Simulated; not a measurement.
# WCu2S4, r2SCAN: a self-consistent calculation at fixed positions

Program: an electronic-structure code (development build), plane waves with its own PAW datasets. The cell matches entry 7117863 of the Crystallography Open Database, at 0.999 times its volume per atom.

## Input

Lengths are in Å, energies in eV and positions fractional. Keys for the starting density, mixing and convergence are left out.

```yaml
crystal:
  lattice:
    - [0.0, 5.443007, 0.0]
    - [5.443007, 0.0, 0.0]
    - [2.721503, 2.721503, -5.033173]
  atoms:
    - { symbol: W, position: [0.0, 0.0, 0.0] }
    - { symbol: Cu, position: [0.0, 0.5, 0.0] }
    - { symbol: Cu, position: [0.5, 0.0, 0.0] }
    - { symbol: S, position: [0.357, 0.357, 0.7622] }
    - { symbol: S, position: [0.643, 0.1192, 0.2378] }
    - { symbol: S, position: [0.8808, 0.8808, 0.7622] }
    - { symbol: S, position: [0.1192, 0.643, 0.2378] }
kpoints:
  mp_grid: { grid: [4, 4, 4], shift: [0.0, 0.0, 0.0] }
magnetization:
  spin_polarized: false
scf:
  occupations: { method: gaussian, width: 0.0582 }
  lower_state_search: "off"
hamiltonian:
  pseudopotentials: { kind: paw }
  xc: r2scan
basis:
  ecutwfc: 500
```

## Result

- Free energy: -27286.6754 eV per cell, -3898.0965 eV per atom (its zero depends on the PAW datasets)
- Energy extrapolated to zero smearing: -27286.6754 eV per cell
- Valence electrons: 76
- k-points at the start of the run: 13
- Spin: not polarised

Electrons near each atom are the smooth valence density's integral over a sphere (radii in Å: W 1.40, Cu 1.40, S 1.32). The spheres may overlap, only waves up to 11 Å⁻¹ are summed, and the values aren't ionic charges.

| Atom | Electrons |
|---|---|
| W 1 | 13.13 |
| Cu 2 | 18.96 |
| Cu 3 | 18.96 |
| S 4 | 5.58 |
| S 5 | 5.58 |
| S 6 | 5.58 |
| S 7 | 5.58 |

Long-wave Fourier components of the smooth valence density, as its integral over the cell times exp(-iG·r), in electrons:

| h k l | d, Å | Re | Im |
|---|---|---|---|
| 0 0 1 | 5.033 | 46.2 | 0.00 |
| 0 1 0 | 4.788 | 11.5 | 0.00 |
| 1 0 0 | 4.788 | 11.5 | 0.00 |
| 0 1 1 | 4.788 | 11.5 | 0.00 |
| 1 0 1 | 4.788 | 11.5 | 0.00 |
| 1 -1 0 | 3.849 | -22.6 | 0.00 |
| 1 1 1 | 3.849 | -22.6 | 0.00 |
| 1 1 0 | 3.057 | -21.9 | 10.7 |
| 1 -1 1 | 3.057 | -21.9 | 10.7 |
| 1 -1 -1 | 3.057 | -21.9 | -10.7 |
| 1 1 2 | 3.057 | -21.9 | -10.7 |
| 0 1 -1 | 2.856 | 6.39 | 0.00 |
| 1 0 -1 | 2.856 | 6.39 | 0.00 |
| 0 1 2 | 2.856 | 6.39 | 0.00 |

This state isn't known to be the ground state.
